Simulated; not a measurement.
# S2MnSc, PBE: a self-consistent calculation at fixed positions

Program: an electronic-structure code (development build), plane waves with its own PAW datasets. The cell is a known structure type with other elements put in, at an estimated volume. It was generated, and needn't be a real material.

## Input

Lengths are in Å, energies in eV and positions fractional. Keys for the starting density, mixing and convergence are left out.

```yaml
crystal:
  lattice:
    - [1.85495522, 3.21287429, 0.0]
    - [-1.85495522, 3.21287429, 0.0]
    - [0.0, 0.0, 6.05979625]
  atoms:
    - { symbol: S, position: [0.3333, 0.3334, 0.776] }
    - { symbol: S, position: [0.6667, 0.6666, 0.2542] }
    - { symbol: Mn, position: [0.3333, 0.3334, 0.4126], spin: 4.5, spin_axis: [1.0, 0.0, 0.0] }
    - { symbol: Sc, position: [0.0, 0.0, 0.0] }
kpoints:
  mp_grid: { grid: [6, 6, 3], shift: [0.0, 0.0, 0.0] }
magnetization:
  noncollinear: true
  spin_orbit: false
  spin_spiral: { q: [0.125, 0.0, 0.0] }
scf:
  occupations: { method: fermi_dirac, width: 0.034 }
hamiltonian:
  pseudopotentials: { kind: paw }
  xc: pbe
basis:
  ecutwfc: 420
```

## Result

- Free energy: -7843.6247 eV per cell, -1960.9062 eV per atom (its zero depends on the PAW datasets)
- Energy extrapolated to zero smearing: -7843.6221 eV per cell
- Valence electrons: 38
- k-points at the start of the run: 56
- Spin: spinor wavefunctions

Electrons near each atom are the smooth valence density's integral over a sphere (radii in Å: S 1.32, Mn 1.40, Sc 1.40). The spheres may overlap, only waves up to 11 Å⁻¹ are summed, and the values aren't ionic charges. The spin moments are the program's own, under a smooth weight round each atom that overlaps its neighbours', so an atom can show some of a neighbour's spin and they needn't add up to the total. Each is in the spiral's frame at its atom.

| Atom | Electrons | Spin moment (x, y, z), μB |
|---|---|---|
| S 1 | 5.57 | 0.10, 0.00, 0.00 |
| S 2 | 5.64 | 0.16, 0.00, 0.00 |
| Mn 3 | 14.56 | 3.40, 0.00, 0.00 |
| Sc 4 | 9.67 | -0.05, 0.00, 0.00 |

Long-wave Fourier components of the smooth valence density, as its integral over the cell times exp(-iG·r), in electrons:

| h k l | d, Å | Re | Im |
|---|---|---|---|
| 0 0 1 | 6.060 | -1.53 | -7.03 |
| 0 1 0 | 3.213 | -1.71 | -9.36 |
| 1 1 0 | 3.213 | -1.70 | 9.37 |
| 1 0 0 | 3.213 | -1.70 | -9.37 |
| 0 0 2 | 3.030 | 5.82 | 10.3 |
| 0 1 1 | 2.839 | 9.69 | 9.63 |
| 0 1 -1 | 2.839 | 10.5 | 4.38 |
| 1 1 1 | 2.839 | 10.5 | -4.38 |
| 1 1 -1 | 2.839 | 9.68 | -9.63 |
| 1 0 1 | 2.839 | 9.69 | 9.62 |
| 1 0 -1 | 2.839 | 10.5 | 4.38 |
| 0 1 2 | 2.204 | 10.6 | -7.23 |
| 0 1 -2 | 2.204 | -2.76 | 0.59 |
| 1 1 2 | 2.204 | -2.77 | -0.59 |

This state isn't known to be the ground state.
